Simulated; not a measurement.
# N4I4Ga4, PBE: a self-consistent calculation at fixed positions

Program: an electronic-structure code (development build), plane waves with its own PAW datasets. The cell is a known structure type with other elements put in, at an estimated volume. It was generated, and needn't be a real material.

## Input

Lengths are in Å, energies in eV and positions fractional. Keys for the starting density, mixing and convergence are left out.

```yaml
crystal:
  lattice:
    - [8.107754, 0.0, 0.0]
    - [0.0, 3.842446, 0.0]
    - [-0.60516, 0.0, 8.945873]
  atoms:
    - { symbol: "N", position: [0.097, 0.0389, 0.1814] }
    - { symbol: "N", position: [0.403, 0.5389, 0.3186] }
    - { symbol: "N", position: [0.903, 0.9611, 0.8186] }
    - { symbol: "N", position: [0.597, 0.4611, 0.6814] }
    - { symbol: I, position: [0.2758, 0.4894, 0.9181] }
    - { symbol: I, position: [0.2242, 0.9894, 0.5819] }
    - { symbol: I, position: [0.7242, 0.5106, 0.0819] }
    - { symbol: I, position: [0.7758, 0.0106, 0.4181] }
    - { symbol: Ga, position: [0.3579, 0.1378, 0.1392] }
    - { symbol: Ga, position: [0.1421, 0.6378, 0.3608] }
    - { symbol: Ga, position: [0.6421, 0.8622, 0.8608] }
    - { symbol: Ga, position: [0.8579, 0.3622, 0.6392] }
kpoints:
  mp_grid: { grid: [3, 5, 2], shift: [0.5, 0.5, 0.0] }
magnetization:
  spin_polarized: false
scf:
  occupations: { method: fermi_dirac, width: 0.025 }
  lower_state_search: "off"
hamiltonian:
  pseudopotentials: { kind: paw }
  xc: pbe
basis:
  ecutwfc: 420
```

## Result

- Free energy: -46705.5761 eV per cell, -3892.1313 eV per atom (its zero depends on the PAW datasets)
- Energy extrapolated to zero smearing: -46705.5594 eV per cell
- Valence electrons: 140
- k-points at the start of the run: 12
- Spin: not polarised

Electrons near each atom are the smooth valence density's integral over a sphere (radii in Å: N 1.02, I 1.40, Ga 1.40). The spheres may overlap, only waves up to 11 Å⁻¹ are summed, and the values aren't ionic charges.

| Atom | Electrons |
|---|---|
| N 1 | 4.36 |
| N 2 | 4.36 |
| N 3 | 4.36 |
| N 4 | 4.36 |
| I 5 | 15.09 |
| I 6 | 15.09 |
| I 7 | 15.09 |
| I 8 | 15.09 |
| Ga 9 | 11.87 |
| Ga 10 | 11.87 |
| Ga 11 | 11.87 |
| Ga 12 | 11.87 |

Long-wave Fourier components of the smooth valence density, as its integral over the cell times exp(-iG·r), in electrons:

| h k l | d, Å | Re | Im |
|---|---|---|---|
| 1 0 -1 | 6.212 | -11.8 | 0.00 |
| 1 0 1 | 5.808 | -28.9 | 0.00 |
| 0 0 2 | 4.473 | 8.57 | 0.00 |
| 2 0 0 | 4.045 | -50.2 | 0.00 |
| 0 1 1 | 3.530 | -17.7 | 0.00 |
| 0 1 -1 | 3.530 | -17.7 | 0.00 |
| 1 1 0 | 3.471 | 3.68 | 0.00 |
| 1 -1 0 | 3.471 | 3.68 | 0.00 |
| 1 1 -1 | 3.268 | -28.7 | 0.00 |
| 1 -1 -1 | 3.268 | 28.7 | 0.00 |
| 1 1 1 | 3.205 | -6.60 | 0.00 |
| 1 -1 1 | 3.205 | 6.60 | 0.00 |
| 2 0 -2 | 3.106 | -36.1 | 0.00 |
| 0 1 2 | 2.915 | -26.7 | 0.00 |

This state isn't known to be the ground state.
